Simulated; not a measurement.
# ThBa2Cu2S5, PBE: a self-consistent calculation at fixed positions

Program: an electronic-structure code (development build), plane waves with its own PAW datasets. The cell is disordered. It was generated, and needn't be a real material.

## Input

Lengths are in Å, energies in eV and positions fractional. Keys for the starting density, mixing and convergence are left out.

```yaml
crystal:
  lattice:
    - [5.902722, 0.071127, 0.495305]
    - [0.927122, 6.43093, -0.366814]
    - [0.999366, 0.339921, 6.962078]
  atoms:
    - { symbol: Th, position: [0.232502, 0.329545, 0.195255] }
    - { symbol: Ba, position: [0.589748, 0.98227, 0.456508] }
    - { symbol: Ba, position: [0.418585, 0.808014, 0.957629] }
    - { symbol: Cu, position: [0.92283, 0.664755, 0.011164] }
    - { symbol: Cu, position: [0.836243, 0.144006, 0.0324] }
    - { symbol: S, position: [0.188748, 0.652685, 0.592123] }
    - { symbol: S, position: [0.685334, 0.315726, 0.744088] }
    - { symbol: S, position: [0.106069, 0.303669, 0.651761] }
    - { symbol: S, position: [0.610911, 0.526274, 0.323803] }
    - { symbol: S, position: [0.119068, 0.916833, 0.365613] }
kpoints:
  mp_grid: { grid: [3, 3, 3], shift: [0.0, 0.5, 0.5] }
magnetization:
  spin_polarized: false
scf:
  occupations: { method: fermi_dirac }
  lower_state_search: "off"
hamiltonian:
  pseudopotentials: { kind: paw }
  xc: pbe
basis:
  ecutwfc: 420
```

## Result

- Free energy: -42896.4174 eV per cell, -4289.6417 eV per atom (its zero depends on the PAW datasets)
- Energy extrapolated to zero smearing: -42896.3214 eV per cell
- Valence electrons: 100
- k-points at the start of the run: 14
- Spin: not polarised

Electrons near each atom are the smooth valence density's integral over a sphere (radii in Å: Th 1.40, Ba 1.40, Cu 1.40, S 1.32). The spheres may overlap, only waves up to 11 Å⁻¹ are summed, and the values aren't ionic charges.

| Atom | Electrons |
|---|---|
| Th 1 | 8.42 |
| Ba 2 | 7.41 |
| Ba 3 | 7.42 |
| Cu 4 | 18.18 |
| Cu 5 | 18.18 |
| S 6 | 5.16 |
| S 7 | 5.14 |
| S 8 | 5.14 |
| S 9 | 5.15 |
| S 10 | 5.31 |

Long-wave Fourier components of the smooth valence density, as the integral over the cell of the density times exp(-iG·r), in electrons:

| h k l | d, Å | Re | Im |
|---|---|---|---|
| 0 0 1 | 6.860 | 25.3 | -10.1 |
| 0 1 0 | 6.433 | 0.66 | -0.56 |
| 1 0 0 | 5.707 | 16.8 | 12.1 |
| 1 0 1 | 4.973 | 18.9 | 18.1 |
| 0 1 -1 | 4.745 | 0.27 | 4.80 |
| 0 1 1 | 4.642 | -2.04 | -0.63 |
| 1 1 0 | 4.628 | 1.56 | 7.34 |
| 1 1 1 | 4.173 | 3.60 | 6.28 |
| 1 -1 0 | 3.983 | -10.2 | 4.73 |
| 1 0 -1 | 3.969 | 19.4 | 19.9 |
| 1 -1 1 | 3.732 | -4.47 | -9.42 |
| 1 1 -1 | 3.570 | 0.29 | 3.81 |
| 0 0 2 | 3.430 | 27.6 | -7.35 |
| 1 0 2 | 3.285 | 15.9 | 6.75 |

This state isn't known to be the ground state.
